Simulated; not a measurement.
# Bi2O2I2, PBEsol with spin-orbit coupling: a self-consistent calculation at fixed positions

Program: an electronic-structure code (development build), plane waves with its own PAW datasets. The cell is strained, with displaced atoms. It was generated, and needn't be a real material.

## Input

Lengths are in Å, energies in eV and positions fractional. Keys for the starting density, mixing and convergence are left out.

```yaml
crystal:
  lattice:
    - [3.752802, -0.019782, 0.129477]
    - [-0.019782, 4.140204, 0.050144]
    - [0.296783, 0.114938, 9.409148]
  atoms:
    - { symbol: Bi, position: [0.16167, 0.24865, 0.118109] }
    - { symbol: Bi, position: [0.720807, 0.735607, 0.871957] }
    - { symbol: O, position: [0.207947, 0.716303, 0.011953] }
    - { symbol: O, position: [0.689528, 0.290099, 0.949892] }
    - { symbol: I, position: [0.311613, 0.249992, 0.681218] }
    - { symbol: I, position: [0.738163, 0.755101, 0.349541] }
kpoints:
  mp_grid: { grid: [5, 4, 2], shift: [0.0, 0.0, 0.0] }
magnetization:
  noncollinear: true
  spin_orbit: true
scf:
  occupations: { method: fermi_dirac }
hamiltonian:
  pseudopotentials: { kind: paw_fr }
  xc: pbesol
basis:
  ecutwfc: 420
```

## Result

- Free energy: -40556.5062 eV per cell, -6759.4177 eV per atom (its zero depends on the PAW datasets)
- Energy extrapolated to zero smearing: -40556.4969 eV per cell
- Valence electrons: 76
- k-points at the start of the run: 22
- Spin: spinor wavefunctions, with every site's spin moment under 0.01 μB

Electrons near each atom are the smooth valence density's integral over a sphere (radii in Å: Bi 1.40, O 0.95, I 1.40). The spheres may overlap, only waves up to 11 Å⁻¹ are summed, and the values aren't ionic charges.

| Atom | Electrons |
|---|---|
| Bi 1 | 12.68 |
| Bi 2 | 12.95 |
| O 3 | 5.66 |
| O 4 | 5.69 |
| I 5 | 15.11 |
| I 6 | 15.04 |

Long-wave Fourier components of the smooth valence density, as its integral over the cell times exp(-iG·r), in electrons:

| h k l | d, Å | Re | Im |
|---|---|---|---|
| 0 0 1 | 9.391 | 15.0 | 3.57 |
| 0 0 2 | 4.696 | -2.94 | 4.96 |
| 0 1 0 | 4.139 | -2.76 | -0.02 |
| 0 1 1 | 3.823 | 6.22 | -3.46 |
| 0 1 -1 | 3.753 | -12.1 | -0.86 |
| 1 0 0 | 3.747 | -2.63 | 1.92 |
| 1 0 1 | 3.562 | 9.76 | -10.5 |
| 1 0 -1 | 3.403 | -1.25 | 6.06 |
| 0 1 2 | 3.144 | -33.0 | 2.31 |
| 0 0 3 | 3.130 | 16.0 | -4.33 |
| 0 1 -2 | 3.067 | 28.3 | 4.19 |
| 1 0 2 | 3.028 | -31.4 | -3.44 |
| 1 0 -2 | 2.838 | 35.2 | 5.26 |
| 1 -1 0 | 2.793 | 23.9 | -0.86 |

This state isn't known to be the ground state.
